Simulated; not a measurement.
# As2Mn2C2, BLYP: a self-consistent calculation at fixed positions

Program: an electronic-structure code (development build), plane waves with its own PAW datasets. The cell is a known structure type with other elements put in, then strained and with its atoms displaced. It was generated, and needn't be a real material.

## Input

Lengths are in Å, energies in eV and positions fractional. Keys for the starting density, mixing and convergence are left out.

```yaml
crystal:
  lattice:
    - [3.805127, 0.036512, 0.022736]
    - [0.036512, 3.842783, -0.024312]
    - [0.038256, -0.040907, 6.494062]
  atoms:
    - { symbol: As, position: [0.960691, 0.500981, 0.211575] }
    - { symbol: As, position: [0.442119, 0.98098, 0.801315] }
    - { symbol: Mn, position: [0.976248, 0.999425, 0.006872] }
    - { symbol: Mn, position: [0.492404, 0.531732, 0.007837] }
    - { symbol: C, position: [0.028191, 0.526983, 0.63804] }
    - { symbol: C, position: [0.48734, 0.967944, 0.381532] }
kpoints:
  mp_grid: { grid: [5, 5, 3], shift: [0.5, 0.0, 0.5] }
magnetization:
  spin_polarized: false
scf:
  occupations: { method: gaussian, width: 0.0499 }
  lower_state_search: "off"
hamiltonian:
  pseudopotentials: { kind: paw }
  xc: blyp
basis:
  ecutwfc: 420
```

## Result

- Free energy: -18036.6824 eV per cell, -3006.1137 eV per atom (its zero depends on the PAW datasets)
- Energy extrapolated to zero smearing: -18036.6758 eV per cell
- Valence electrons: 68
- k-points at the start of the run: 38
- Spin: not polarised

Electrons near each atom are the smooth valence density's integral over a sphere (radii in Å: As 1.40, Mn 1.40, C 1.06). The spheres may overlap, only waves up to 11 Å⁻¹ are summed, and the values aren't ionic charges.

| Atom | Electrons |
|---|---|
| As 1 | 14.37 |
| As 2 | 14.41 |
| Mn 3 | 15.01 |
| Mn 4 | 15.02 |
| C 5 | 3.00 |
| C 6 | 2.99 |

Long-wave Fourier components of the smooth valence density, as its integral over the cell times exp(-iG·r), in electrons:

| h k l | d, Å | Re | Im |
|---|---|---|---|
| 0 0 1 | 6.493 | 30.1 | -1.27 |
| 0 1 0 | 3.842 | 0.13 | 4.86 |
| 1 0 0 | 3.804 | 0.26 | -0.77 |
| 0 1 -1 | 3.325 | 1.86 | -15.0 |
| 1 0 1 | 3.300 | 5.79 | -15.0 |
| 0 1 1 | 3.288 | -0.18 | 19.0 |
| 1 0 -1 | 3.265 | -6.85 | 16.8 |
| 0 0 2 | 3.247 | 3.97 | -0.57 |
| 1 1 0 | 2.730 | -1.69 | -6.55 |
| 1 -1 0 | 2.678 | -2.73 | -0.57 |
| 1 1 -1 | 2.517 | 14.7 | -1.86 |
| 1 1 1 | 2.516 | 17.0 | -1.95 |
| 0 1 -2 | 2.496 | 1.92 | -11.8 |
| 1 -1 1 | 2.491 | 15.6 | 1.39 |

This state isn't known to be the ground state.
